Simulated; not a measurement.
# Au2F12CaMn, a composed functional: a self-consistent calculation at fixed positions

Program: an electronic-structure code (development build), plane waves with its own PAW datasets. The cell is a crystal's, with a point defect. It was generated, and needn't be a real material.

## Input

Lengths are in Å, energies in eV and positions fractional. Keys for the starting density, mixing and convergence are left out.

```yaml
crystal:
  lattice:
    - [5.212695, 0.013453, 0.037633]
    - [0.013453, 5.054111, -0.208885]
    - [0.063193, -0.350764, 8.733246]
  atoms:
    - { symbol: Au, position: [0.995565, 0.50755, 0.278746] }
    - { symbol: Au, position: [0.507851, 0.995254, 0.7199] }
    - { symbol: F, position: [0.260419, 0.760784, 0.273381] }
    - { symbol: F, position: [0.758667, 0.741303, 0.715895] }
    - { symbol: F, position: [0.733017, 0.240238, 0.275851] }
    - { symbol: F, position: [0.24342, 0.264987, 0.724358] }
    - { symbol: F, position: [0.996817, 0.498605, 0.055552] }
    - { symbol: F, position: [0.497264, 0.987764, 0.944468] }
    - { symbol: F, position: [0.005385, 0.498267, 0.496369] }
    - { symbol: F, position: [0.503267, 0.002443, 0.504058] }
    - { symbol: Ca, position: [0.006964, 0.998191, 0.997351] }
    - { symbol: F, position: [0.274109, 0.245803, 0.278902] }
    - { symbol: F, position: [0.236906, 0.735894, 0.7231] }
    - { symbol: F, position: [0.73754, 0.765232, 0.278934] }
    - { symbol: F, position: [0.753806, 0.262347, 0.720491] }
    - { symbol: Mn, position: [0.511129, 0.534521, 0.527173] }
kpoints:
  mp_grid: { grid: [4, 4, 2], shift: [0.0, 0.5, 0.0] }
magnetization:
  spin_polarized: false
scf:
  occupations: { method: cold, width: 0.1525 }
  lower_state_search: "off"
hamiltonian:
  pseudopotentials: { kind: paw }
  xc: { exchange: { rpbe: 0.27, b88: 0.73 }, correlation: vwn5 }
basis:
  ecutwfc: 420
```

## Result

- Free energy: -42145.1854 eV per cell, -2634.0741 eV per atom (its zero depends on the PAW datasets)
- Energy extrapolated to zero smearing: -42145.1855 eV per cell
- Valence electrons: 147
- k-points at the start of the run: 16
- Spin: not polarised

Electrons near each atom are the smooth valence density's integral over a sphere (radii in Å: Au 1.40, F 0.96, Ca 1.40, Mn 1.40). The spheres may overlap, only waves up to 11 Å⁻¹ are summed, and the values aren't ionic charges.

| Atom | Electrons |
|---|---|
| Au 1 | 18.84 |
| Au 2 | 19.06 |
| F 3 | 6.72 |
| F 4 | 6.79 |
| F 5 | 6.71 |
| F 6 | 6.71 |
| F 7 | 6.75 |
| F 8 | 6.74 |
| F 9 | 6.72 |
| F 10 | 6.73 |
| Ca 11 | 8.12 |
| F 12 | 6.69 |
| F 13 | 6.73 |
| F 14 | 6.74 |
| F 15 | 6.75 |
| Mn 16 | 13.63 |

Long-wave Fourier components of the smooth valence density, as its integral over the cell times exp(-iG·r), in electrons:

| h k l | d, Å | Re | Im |
|---|---|---|---|
| 0 0 1 | 8.711 | -21.9 | 2.40 |
| 1 0 0 | 5.212 | -6.55 | 1.67 |
| 0 1 0 | 5.042 | -5.34 | 4.20 |
| 0 1 -1 | 4.526 | 19.1 | -30.4 |
| 1 0 1 | 4.502 | 19.0 | -33.5 |
| 1 0 -1 | 4.444 | 19.5 | 29.7 |
| 0 0 2 | 4.355 | -33.6 | -4.81 |
| 0 1 1 | 4.217 | 17.8 | 24.9 |
| 1 1 0 | 3.635 | -33.0 | -1.62 |
| 1 -1 0 | 3.613 | -32.6 | 1.58 |
| 0 1 -2 | 3.437 | -4.66 | -1.03 |
| 1 -1 1 | 3.421 | -2.38 | 0.13 |
| 1 1 -1 | 3.414 | 0.34 | -0.33 |
| 1 0 2 | 3.367 | -2.13 | 4.69 |

This state isn't known to be the ground state.
